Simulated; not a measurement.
# Ag2Ga2Ca, PBE with spin-orbit coupling: a self-consistent calculation at fixed positions

Program: an electronic-structure code (development build), plane waves with its own PAW datasets. The cell is a known structure type with other elements put in, at an estimated volume, with no exact symmetry. It was generated, and needn't be a real material.

## Input

Lengths are in Å, energies in eV and positions fractional. Keys for the starting density, mixing and convergence are left out.

```yaml
crystal:
  lattice:
    - [0.05416378, 4.54541233, -0.01316414]
    - [4.42638238, 0.05416378, 0.10617049]
    - [2.10627266, 2.31640392, -5.45611174]
  atoms:
    - { symbol: Ag, position: [0.736457, 0.23043, 0.517757] }
    - { symbol: Ag, position: [0.281932, 0.783507, 0.48738] }
    - { symbol: Ga, position: [0.370575, 0.358984, 0.199638] }
    - { symbol: Ga, position: [0.618882, 0.601499, 0.78247] }
    - { symbol: Ca, position: [0.996133, 0.991698, 0.002615] }
kpoints:
  mp_grid: { grid: [4, 4, 4], shift: [0.5, 0.0, 0.5] }
magnetization:
  noncollinear: true
  spin_orbit: true
scf:
  occupations: { method: cold, width: 0.0294 }
hamiltonian:
  pseudopotentials: { kind: paw_fr }
  xc: pbe
basis:
  ecutwfc: 420
```

## Result

- Free energy: -24570.0837 eV per cell, -4914.0167 eV per atom (its zero depends on the PAW datasets)
- Energy extrapolated to zero smearing: -24570.0838 eV per cell
- Valence electrons: 74
- k-points at the start of the run: 32
- Spin: spinor wavefunctions, with every site's spin moment under 0.01 μB

Electrons near each atom are the smooth valence density's integral over a sphere (radii in Å: Ag 1.40, Ga 1.40, Ca 1.40). The spheres may overlap, only waves up to 11 Å⁻¹ are summed, and the values aren't ionic charges.

| Atom | Electrons |
|---|---|
| Ag 1 | 18.04 |
| Ag 2 | 18.04 |
| Ga 3 | 12.06 |
| Ga 4 | 12.09 |
| Ca 5 | 8.34 |

Long-wave Fourier components of the smooth valence density, as its integral over the cell times exp(-iG·r), in electrons:

| h k l | d, Å | Re | Im |
|---|---|---|---|
| 0 0 1 | 5.498 | -19.3 | 0.74 |
| 1 0 1 | 4.210 | -9.73 | -1.68 |
| 1 0 0 | 4.190 | -12.4 | -0.07 |
| 0 1 0 | 4.173 | -3.15 | -1.76 |
| 0 1 1 | 4.035 | -12.8 | -2.82 |
| 1 1 1 | 3.208 | -1.94 | 7.28 |
| 1 -1 0 | 3.131 | -1.79 | -1.49 |
| 0 1 -1 | 2.891 | 7.46 | 1.15 |
| 1 0 2 | 2.862 | 11.1 | 0.53 |
| 1 0 -1 | 2.844 | 19.7 | -0.21 |
| 1 1 0 | 2.808 | 28.4 | -1.86 |
| 1 -1 1 | 2.768 | 33.4 | -1.09 |
| 0 1 2 | 2.757 | 9.28 | 1.31 |
| 0 0 2 | 2.749 | 13.5 | -2.59 |

This state isn't known to be the ground state.
